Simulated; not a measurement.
# RbSbF6, r2SCAN: a self-consistent calculation at fixed positions

Program: an electronic-structure code (development build), plane waves with its own PAW datasets. The cell is a known structure type with other elements put in, at an estimated volume, with no exact symmetry. It was generated, and needn't be a real material.

## Input

Lengths are in Å, energies in eV and positions fractional. Keys for the starting density, mixing and convergence are left out.

```yaml
crystal:
  lattice:
    - [3.83446851, 2.06143746, 2.72173702]
    - [-4.05457375, 2.34314023, 2.80420774]
    - [0.13390915, -4.3901099, 2.75098396]
  atoms:
    - { symbol: Rb, position: [0.487177, 0.520633, 0.508444] }
    - { symbol: Sb, position: [0.01776, 0.005268, 0.006366] }
    - { symbol: F, position: [0.202916, 0.283024, 0.925407] }
    - { symbol: F, position: [0.924523, 0.18511, 0.285012] }
    - { symbol: F, position: [0.288091, 0.915058, 0.206597] }
    - { symbol: F, position: [0.816785, 0.722079, 0.083164] }
    - { symbol: F, position: [0.093749, 0.792521, 0.717293] }
    - { symbol: F, position: [0.720905, 0.092614, 0.788593] }
kpoints:
  mp_grid: { grid: [4, 4, 4], shift: [0.0, 0.5, 0.0] }
magnetization:
  spin_polarized: false
scf:
  occupations: { method: methfessel_paxton, width: 0.0323 }
  lower_state_search: "off"
hamiltonian:
  pseudopotentials: { kind: paw }
  xc: r2scan
basis:
  ecutwfc: 500
```

## Result

- Free energy: -14639.7922 eV per cell, -1829.9740 eV per atom (its zero depends on the PAW datasets)
- Energy extrapolated to zero smearing: -14639.7922 eV per cell
- Valence electrons: 66
- k-points at the start of the run: 32
- Spin: not polarised

Electrons near each atom are the smooth valence density's integral over a sphere (radii in Å: Rb 1.40, Sb 1.40, F 0.96). The spheres may overlap, only waves up to 11 Å⁻¹ are summed, and the values aren't ionic charges.

| Atom | Electrons |
|---|---|
| Rb 1 | 7.43 |
| Sb 2 | 14.94 |
| F 3 | 6.83 |
| F 4 | 6.86 |
| F 5 | 6.81 |
| F 6 | 6.80 |
| F 7 | 6.79 |
| F 8 | 6.73 |

Long-wave Fourier components of the smooth valence density, as the integral over the cell of the density times exp(-iG·r), in electrons:

| h k l | d, Å | Re | Im |
|---|---|---|---|
| 0 1 0 | 5.389 | 18.2 | 0.58 |
| 0 0 1 | 5.144 | 17.2 | -0.32 |
| 1 0 0 | 5.096 | 18.1 | -2.60 |
| 0 1 -1 | 3.956 | 14.8 | 0.51 |
| 1 -1 0 | 3.936 | 15.1 | 0.20 |
| 1 0 -1 | 3.719 | 16.1 | 0.01 |
| 1 0 1 | 3.529 | 15.3 | -2.18 |
| 0 1 1 | 3.524 | 14.9 | -2.57 |
| 1 1 0 | 3.506 | 15.9 | -0.79 |
| 1 -1 1 | 3.194 | 11.5 | -3.86 |
| 1 -1 -1 | 3.062 | 11.3 | -0.53 |
| 1 1 -1 | 3.060 | 10.2 | -1.05 |
| 1 1 1 | 2.759 | -20.9 | 0.03 |
| 0 2 0 | 2.695 | -1.64 | -2.47 |

This state isn't known to be the ground state.
